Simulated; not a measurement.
# Y4Se12Ag4Ba4, PBE: a self-consistent calculation at fixed positions

Program: an electronic-structure code (development build), plane waves with its own PAW datasets. The cell is a crystal's, with a point defect. It was generated, and needn't be a real material.

## Input

Lengths are in Å, energies in eV and positions fractional. Keys for the starting density, mixing and convergence are left out.

```yaml
crystal:
  lattice:
    - [8.134886, -0.130825, 0.247343]
    - [2.141971, -6.767362, -0.115133]
    - [3.757141, -0.333729, -11.01173]
  atoms:
    - { symbol: "Y", position: [0.008373, 0.025187, 0.994142] }
    - { symbol: "Y", position: [0.49414, 0.990623, 0.020184] }
    - { symbol: "Y", position: [0.246642, 0.005188, 0.506294] }
    - { symbol: "Y", position: [0.735047, 0.022558, 0.486063] }
    - { symbol: Se, position: [0.336416, 0.719629, 0.948387] }
    - { symbol: Se, position: [0.855096, 0.721434, 0.952456] }
    - { symbol: Se, position: [0.467525, 0.292652, 0.44801] }
    - { symbol: Se, position: [0.979535, 0.256604, 0.445206] }
    - { symbol: Se, position: [0.144514, 0.271033, 0.050762] }
    - { symbol: Se, position: [0.642961, 0.272714, 0.044372] }
    - { symbol: Se, position: [0.054729, 0.752692, 0.552445] }
    - { symbol: Se, position: [0.530915, 0.767849, 0.55052] }
    - { symbol: Ag, position: [0.394043, 0.951471, 0.742366] }
    - { symbol: Ag, position: [0.893251, 0.954258, 0.746517] }
    - { symbol: Ag, position: [0.117003, 0.051304, 0.252146] }
    - { symbol: Se, position: [0.618161, 0.055057, 0.233573] }
    - { symbol: Se, position: [0.407041, 0.840472, 0.252354] }
    - { symbol: Se, position: [0.906514, 0.828929, 0.267613] }
    - { symbol: Se, position: [0.081519, 0.160987, 0.751035] }
    - { symbol: Ag, position: [0.60334, 0.179357, 0.743325] }
    - { symbol: Ba, position: [0.258229, 0.500348, 0.758257] }
    - { symbol: Ba, position: [0.751914, 0.495179, 0.738279] }
    - { symbol: Ba, position: [0.25155, 0.480119, 0.262455] }
    - { symbol: Ba, position: [0.75257, 0.510434, 0.240809] }
kpoints:
  mp_grid: { grid: [3, 3, 2], shift: [0.5, 0.0, 0.0] }
magnetization:
  spin_polarized: false
scf:
  occupations: { method: fermi_dirac }
  lower_state_search: "off"
hamiltonian:
  pseudopotentials: { kind: paw }
  xc: pbe
basis:
  ecutwfc: 420
```

## Result

- Free energy: -135210.5483 eV per cell, -5633.7728 eV per atom (its zero depends on the PAW datasets)
- Energy extrapolated to zero smearing: -135210.4226 eV per cell
- Valence electrons: 352
- k-points at the start of the run: 10
- Spin: not polarised

Electrons near each atom are the smooth valence density's integral over a sphere (radii in Å: Y 1.40, Se 1.40, Ag 1.40, Ba 1.40). The spheres may overlap, only waves up to 11 Å⁻¹ are summed, and the values aren't ionic charges.

| Atom | Electrons |
|---|---|
| Y 1 | 8.89 |
| Y 2 | 8.89 |
| Y 3 | 9.08 |
| Y 4 | 8.99 |
| Se 5 | 15.07 |
| Se 6 | 15.05 |
| Se 7 | 15.20 |
| Se 8 | 15.23 |
| Se 9 | 15.19 |
| Se 10 | 15.12 |
| Se 11 | 15.14 |
| Se 12 | 15.27 |
| Ag 13 | 18.21 |
| Ag 14 | 18.29 |
| Ag 15 | 18.28 |
| Se 16 | 15.11 |
| Se 17 | 15.34 |
| Se 18 | 15.21 |
| Se 19 | 15.32 |
| Ag 20 | 18.30 |
| Ba 21 | 7.40 |
| Ba 22 | 7.41 |
| Ba 23 | 7.42 |
| Ba 24 | 7.39 |

Long-wave Fourier components of the smooth valence density, as its integral over the cell times exp(-iG·r), in electrons:

| h k l | d, Å | Re | Im |
|---|---|---|---|
| 0 0 1 | 11.109 | -2.54 | 4.53 |
| 1 0 0 | 7.443 | 0.93 | -3.58 |
| 1 0 1 | 7.122 | -2.56 | -0.47 |
| 0 1 0 | 6.726 | 86.8 | -6.04 |
| 1 1 0 | 5.919 | 7.80 | -1.12 |
| 1 1 1 | 5.891 | -7.31 | 6.41 |
| 0 1 1 | 5.890 | -10.8 | 1.89 |
| 0 1 -1 | 5.626 | -3.64 | -5.36 |
| 0 0 2 | 5.555 | -25.0 | -1.97 |
| 1 0 -1 | 5.539 | 4.39 | 3.96 |
| 1 0 2 | 5.158 | 0.96 | 5.05 |
| 1 1 -1 | 4.742 | 1.33 | -7.83 |
| 1 1 2 | 4.698 | -5.67 | 6.38 |
| 0 1 2 | 4.396 | -41.8 | -6.41 |

This state isn't known to be the ground state.
